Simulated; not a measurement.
# Tl3Se3AsS, a composed functional: a self-consistent calculation at fixed positions

Program: an electronic-structure code (development build), plane waves with its own PAW datasets. The cell is a crystal's, with a point defect. It was generated, and needn't be a real material.

## Input

Lengths are in Å, energies in eV and positions fractional. Keys for the starting density, mixing and convergence are left out.

```yaml
crystal:
  lattice:
    - [5.05962, 2.865844, 2.410671]
    - [-5.0448, 2.890543, 2.349983]
    - [0.0288, -5.78488, 2.414647]
  atoms:
    - { symbol: Tl, position: [0.236896, 0.229636, 0.595924] }
    - { symbol: Tl, position: [0.570158, 0.200191, 0.207924] }
    - { symbol: Tl, position: [0.210369, 0.549045, 0.214027] }
    - { symbol: Se, position: [0.620297, 0.643437, 0.02764] }
    - { symbol: Se, position: [0.000761, 0.70661, 0.680882] }
    - { symbol: Se, position: [0.698712, 0.059286, 0.706218] }
    - { symbol: As, position: [0.734548, 0.732865, 0.749723] }
    - { symbol: S, position: [0.92395, 0.137073, 0.141779] }
kpoints:
  mp_grid: { grid: [3, 3, 3], shift: [0.0, 0.0, 0.0] }
magnetization:
  spin_polarized: false
scf:
  occupations: { method: gaussian, width: 0.2646 }
  lower_state_search: "off"
hamiltonian:
  pseudopotentials: { kind: paw }
  xc: { exchange: slater, correlation: none }
total_charge: 2
basis:
  ecutwfc: 420
```

## Result

- Free energy: -54187.5711 eV per cell, -6773.4464 eV per atom (its zero depends on the PAW datasets)
- Energy extrapolated to zero smearing: -54187.5228 eV per cell
- Valence electrons: 106
- k-points at the start of the run: 14
- Spin: not polarised

Electrons near each atom are the smooth valence density's integral over a sphere (radii in Å: Tl 1.40, Se 1.40, As 1.40, S 1.32). The spheres may overlap, only waves up to 11 Å⁻¹ are summed, and the values aren't ionic charges.

| Atom | Electrons |
|---|---|
| Tl 1 | 11.06 |
| Tl 2 | 11.14 |
| Tl 3 | 11.14 |
| Se 4 | 14.90 |
| Se 5 | 15.48 |
| Se 6 | 14.88 |
| As 7 | 15.10 |
| S 8 | 5.21 |

Long-wave Fourier components of the smooth valence density, as its integral over the cell times exp(-iG·r), in electrons:

| h k l | d, Å | Re | Im |
|---|---|---|---|
| 1 0 0 | 5.555 | -3.75 | 21.7 |
| 0 0 1 | 5.547 | 3.50 | 18.7 |
| 0 1 0 | 5.508 | -3.15 | 11.6 |
| 1 -1 0 | 5.052 | 12.5 | 4.12 |
| 0 1 -1 | 5.024 | 10.2 | -3.18 |
| 1 0 -1 | 5.003 | 6.97 | 1.57 |
| 1 -1 1 | 3.758 | 12.4 | 19.2 |
| 1 -1 -1 | 3.712 | 0.63 | -6.00 |
| 1 1 -1 | 3.695 | 15.4 | 6.12 |
| 1 0 1 | 3.336 | -30.8 | 21.6 |
| 0 1 1 | 3.309 | -26.5 | 20.1 |
| 1 1 0 | 3.305 | -17.1 | 21.2 |
| 2 -1 0 | 3.012 | -7.50 | -0.42 |
| 0 1 -2 | 2.998 | -6.11 | -2.04 |

This state isn't known to be the ground state.
